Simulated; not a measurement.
# CdSm, PBE: a self-consistent calculation at fixed positions

Program: an electronic-structure code (development build), plane waves with its own PAW datasets. The cell is a known structure type with other elements put in, at an estimated volume. It was generated, and needn't be a real material.

## Input

Lengths are in Å, energies in eV and positions fractional. Keys for the starting density, mixing and convergence are left out.

```yaml
crystal:
  lattice:
    - [0.0, 3.134039, 3.134039]
    - [3.134039, 0.0, 3.134039]
    - [3.134039, 3.134039, 0.0]
  atoms:
    - { symbol: Cd, position: [0.0, 0.0, 0.0] }
    - { symbol: Sm, position: [0.5, 0.5, 0.5] }
kpoints:
  mp_grid: { grid: [5, 5, 5], shift: [0.0, 0.0, 0.0] }
magnetization:
  spin_polarized: false
scf:
  occupations: { method: fermi_dirac }
  lower_state_search: "off"
hamiltonian:
  pseudopotentials: { kind: paw }
  xc: pbe
basis:
  ecutwfc: 420
```

## Result

- Free energy: -16494.3722 eV per cell, -8247.1861 eV per atom (its zero depends on the PAW datasets)
- Energy extrapolated to zero smearing: -16493.9174 eV per cell
- Valence electrons: 36
- k-points at the start of the run: 10
- Spin: not polarised

Electrons near each atom are the smooth valence density's integral over a sphere (radii in Å: Cd 1.40, Sm 1.40). The spheres may overlap, only waves up to 11 Å⁻¹ are summed, and the values aren't ionic charges.

| Atom | Electrons |
|---|---|
| Cd 1 | 18.85 |
| Sm 2 | 13.65 |

Long-wave Fourier components of the smooth valence density, as its integral over the cell times exp(-iG·r), in electrons:

| h k l | d, Å | Re | Im |
|---|---|---|---|
| 0 0 1 | 3.619 | 4.90 | 0.00 |
| 0 1 0 | 3.619 | 4.90 | 0.00 |
| 1 0 0 | 3.619 | 4.90 | 0.00 |
| 1 1 1 | 3.619 | 4.90 | 0.00 |
| 0 1 1 | 3.134 | 22.8 | 0.00 |
| 1 0 1 | 3.134 | 22.8 | 0.00 |
| 1 1 0 | 3.134 | 22.8 | 0.00 |
| 0 1 -1 | 2.216 | 16.5 | 0.00 |
| 1 0 -1 | 2.216 | 16.5 | 0.00 |
| 1 1 2 | 2.216 | 16.5 | 0.00 |
| 1 2 1 | 2.216 | 16.5 | 0.00 |
| 1 -1 0 | 2.216 | 16.5 | 0.00 |
| 2 1 1 | 2.216 | 16.5 | 0.00 |
| 1 1 -1 | 1.890 | 3.86 | 0.00 |

This state isn't known to be the ground state.
